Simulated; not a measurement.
# Li4O16P4Ni4, r2SCAN: a self-consistent calculation at fixed positions

Program: an electronic-structure code (development build), plane waves with its own PAW datasets. The cell is strained, with displaced atoms. It was generated, and needn't be a real material.

## Input

Lengths are in Å, energies in eV and positions fractional. Keys for the starting density, mixing and convergence are left out.

```yaml
crystal:
  lattice:
    - [2.755713, 4.089915, 6.202667]
    - [2.781184, -4.121805, 0.010017]
    - [2.5156, 3.96181, -6.012626]
  atoms:
    - { symbol: Li, position: [0.456449, 0.321604, 0.209172] }
    - { symbol: Li, position: [0.95686, 0.321713, 0.714108] }
    - { symbol: Li, position: [0.038168, 0.674192, 0.292478] }
    - { symbol: Li, position: [0.537437, 0.683938, 0.792937] }
    - { symbol: O, position: [0.141772, 0.756777, 0.093187] }
    - { symbol: O, position: [0.646593, 0.751891, 0.607791] }
    - { symbol: O, position: [0.146317, 0.246095, 0.609321] }
    - { symbol: O, position: [0.643619, 0.239998, 0.099269] }
    - { symbol: O, position: [0.354306, 0.256758, 0.388065] }
    - { symbol: O, position: [0.853366, 0.251931, 0.896695] }
    - { symbol: O, position: [0.34771, 0.744538, 0.887818] }
    - { symbol: O, position: [0.845259, 0.755474, 0.396285] }
    - { symbol: P, position: [0.304396, 0.651705, 0.052492] }
    - { symbol: P, position: [0.809295, 0.648133, 0.553407] }
    - { symbol: P, position: [0.193557, 0.349, 0.448139] }
    - { symbol: P, position: [0.707817, 0.342608, 0.954131] }
    - { symbol: O, position: [0.471157, 0.764727, 0.224594] }
    - { symbol: O, position: [0.971753, 0.763174, 0.715403] }
    - { symbol: O, position: [0.027417, 0.241351, 0.271366] }
    - { symbol: O, position: [0.52432, 0.23039, 0.775366] }
    - { symbol: O, position: [0.257356, 0.694405, 0.506262] }
    - { symbol: O, position: [0.75832, 0.686977, 0.000939] }
    - { symbol: O, position: [0.239039, 0.298676, 0.983116] }
    - { symbol: O, position: [0.741019, 0.308922, 0.485309] }
    - { symbol: Ni, position: [0.003099, 0.006655, 0.997408] }
    - { symbol: Ni, position: [0.500935, 0.997113, 0.50479] }
    - { symbol: Ni, position: [0.255038, 0.998536, 0.754987] }
    - { symbol: Ni, position: [0.753767, 0.998666, 0.257748] }
kpoints:
  mp_grid: { grid: [3, 4, 3], shift: [0.5, 0.0, 0.0] }
magnetization:
  spin_polarized: false
scf:
  occupations: { method: cold, width: 0.0107 }
  lower_state_search: "off"
hamiltonian:
  pseudopotentials: { kind: paw }
  xc: r2scan
basis:
  ecutwfc: 500
```

## Result

- Free energy: -36346.3312 eV per cell, -1298.0833 eV per atom (its zero depends on the PAW datasets)
- Energy extrapolated to zero smearing: -36346.3313 eV per cell
- Valence electrons: 200
- k-points at the start of the run: 19
- Spin: not polarised

Electrons near each atom are the smooth valence density's integral over a sphere (radii in Å: Li 1.40, O 0.95, P 1.39, Ni 1.38). The spheres may overlap, only waves up to 11 Å⁻¹ are summed, and the values aren't ionic charges.

| Atom | Electrons |
|---|---|
| Li 1 | 3.66 |
| Li 2 | 3.55 |
| Li 3 | 3.38 |
| Li 4 | 3.59 |
| O 5 | 5.91 |
| O 6 | 5.88 |
| O 7 | 5.94 |
| O 8 | 6.00 |
| O 9 | 5.90 |
| O 10 | 6.04 |
| O 11 | 5.97 |
| O 12 | 6.02 |
| P 13 | 9.54 |
| P 14 | 10.30 |
| P 15 | 9.48 |
| P 16 | 10.05 |
| O 17 | 5.97 |
| O 18 | 6.05 |
| O 19 | 5.96 |
| O 20 | 5.87 |
| O 21 | 5.89 |
| O 22 | 5.87 |
| O 23 | 5.86 |
| O 24 | 5.92 |
| Ni 25 | 17.53 |
| Ni 26 | 17.44 |
| Ni 27 | 17.58 |
| Ni 28 | 17.52 |

Long-wave Fourier components of the smooth valence density, as its integral over the cell times exp(-iG·r), in electrons:

| h k l | d, Å | Re | Im |
|---|---|---|---|
| 1 0 0 | 7.330 | 0.31 | -0.17 |
| 0 0 1 | 7.027 | 0.17 | 1.61 |
| 1 0 -1 | 6.103 | -0.11 | -1.26 |
| 0 1 0 | 4.584 | 46.6 | -0.23 |
| 1 -1 0 | 4.569 | -0.45 | 0.79 |
| 0 1 -1 | 4.563 | 0.96 | -2.74 |
| 1 0 1 | 4.433 | 46.8 | -2.58 |
| 1 -1 1 | 4.071 | 48.0 | -2.88 |
| 2 0 -1 | 3.762 | 0.21 | -1.02 |
| 1 1 -1 | 3.703 | 11.0 | -1.35 |
| 2 0 0 | 3.665 | -11.7 | 1.13 |
| 1 0 -2 | 3.637 | 1.54 | 0.22 |
| 1 -1 -1 | 3.628 | -11.6 | -0.19 |
| 0 0 2 | 3.514 | 10.2 | 3.03 |

This state isn't known to be the ground state.
